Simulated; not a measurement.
# Sc2O4Cu2, r2SCAN +U: a self-consistent calculation at fixed positions

Program: an electronic-structure code (development build), plane waves with its own PAW datasets. The cell matches entry 1531592 of the Crystallography Open Database, at 0.992 times its volume per atom.

## Input

Lengths are in Å, energies in eV and positions fractional. Keys for the starting density, mixing and convergence are left out.

```yaml
crystal:
  lattice:
    - [3.22799034, 0.0, 0.0]
    - [-1.61399517, 2.79552043, 0.0]
    - [0.0, 0.0, 11.33751196]
  atoms:
    - { symbol: Sc, position: [0.0, 0.0, 0.0] }
    - { symbol: Sc, position: [0.0, 0.0, 0.5] }
    - { symbol: O, position: [0.3333, 0.6667, 0.0894] }
    - { symbol: O, position: [0.6666, 0.3333, 0.5894] }
    - { symbol: O, position: [0.3333, 0.6667, 0.4106] }
    - { symbol: O, position: [0.6667, 0.3334, 0.9106] }
    - { symbol: Cu, position: [0.3333, 0.6667, 0.25] }
    - { symbol: Cu, position: [0.6666, 0.3333, 0.75] }
kpoints:
  mp_grid: { grid: [6, 6, 2], shift: [0.0, 0.0, 0.0] }
magnetization:
  spin_polarized: false
scf:
  occupations: { method: cold, width: 0.0184 }
hamiltonian:
  pseudopotentials: { kind: paw }
  xc: r2scan
  hubbard:
    projectors: all-electron-ortho-atomic
    sites:
      - { species: Cu, l: d, u_eff: 3.48 }
      - { species: O, l: p, u_eff: 1.27 }
basis:
  ecutwfc: 500
```

## Result

- Free energy: -19825.5106 eV per cell, -2478.1888 eV per atom (its zero depends on the PAW datasets)
- Energy extrapolated to zero smearing: -19825.5106 eV per cell
- Valence electrons: 84
- k-points at the start of the run: 40
- Spin: not polarised

Electrons near each atom are the smooth valence density's integral over a sphere (radii in Å: Sc 1.40, O 0.95, Cu 1.40). The spheres may overlap, only waves up to 11 Å⁻¹ are summed, and the values aren't ionic charges.

| Atom | Electrons |
|---|---|
| Sc 1 | 9.88 |
| Sc 2 | 9.88 |
| O 3 | 5.83 |
| O 4 | 5.83 |
| O 5 | 5.83 |
| O 6 | 5.83 |
| Cu 7 | 19.11 |
| Cu 8 | 19.11 |

Eigenvalues of the Hubbard occupation matrices (for one spin):

- O 3 2p: 0.83 0.87 0.87
- O 4 2p: 0.83 0.87 0.87
- O 5 2p: 0.83 0.87 0.87
- O 6 2p: 0.83 0.87 0.87
- Cu 7 3d: 0.87 0.99 0.99 1.00 1.00
- Cu 8 3d: 0.87 0.99 0.99 1.00 1.00

Long-wave Fourier components of the smooth valence density, as its integral over the cell times exp(-iG·r), in electrons:

| h k l | d, Å | Re | Im |
|---|---|---|---|
| 0 0 2 | 5.669 | -7.15 | 0.00 |
| 0 0 4 | 2.834 | 29.6 | 0.00 |
| 1 0 0 | 2.796 | -11.1 | -0.01 |
| 1 -1 0 | 2.796 | -11.1 | -0.01 |
| 0 1 0 | 2.796 | -11.0 | 0.00 |
| 1 0 1 | 2.714 | -31.8 | -0.01 |
| 1 0 -1 | 2.714 | 31.9 | 0.01 |
| 1 -1 1 | 2.714 | 31.9 | 0.01 |
| 1 -1 -1 | 2.714 | -31.9 | -0.01 |
| 0 1 1 | 2.714 | 31.9 | 0.00 |
| 0 1 -1 | 2.714 | -31.9 | 0.00 |
| 1 0 2 | 2.507 | 20.5 | 0.01 |
| 1 0 -2 | 2.507 | 20.5 | 0.00 |
| 1 -1 2 | 2.507 | 20.5 | 0.00 |

This state isn't known to be the ground state.
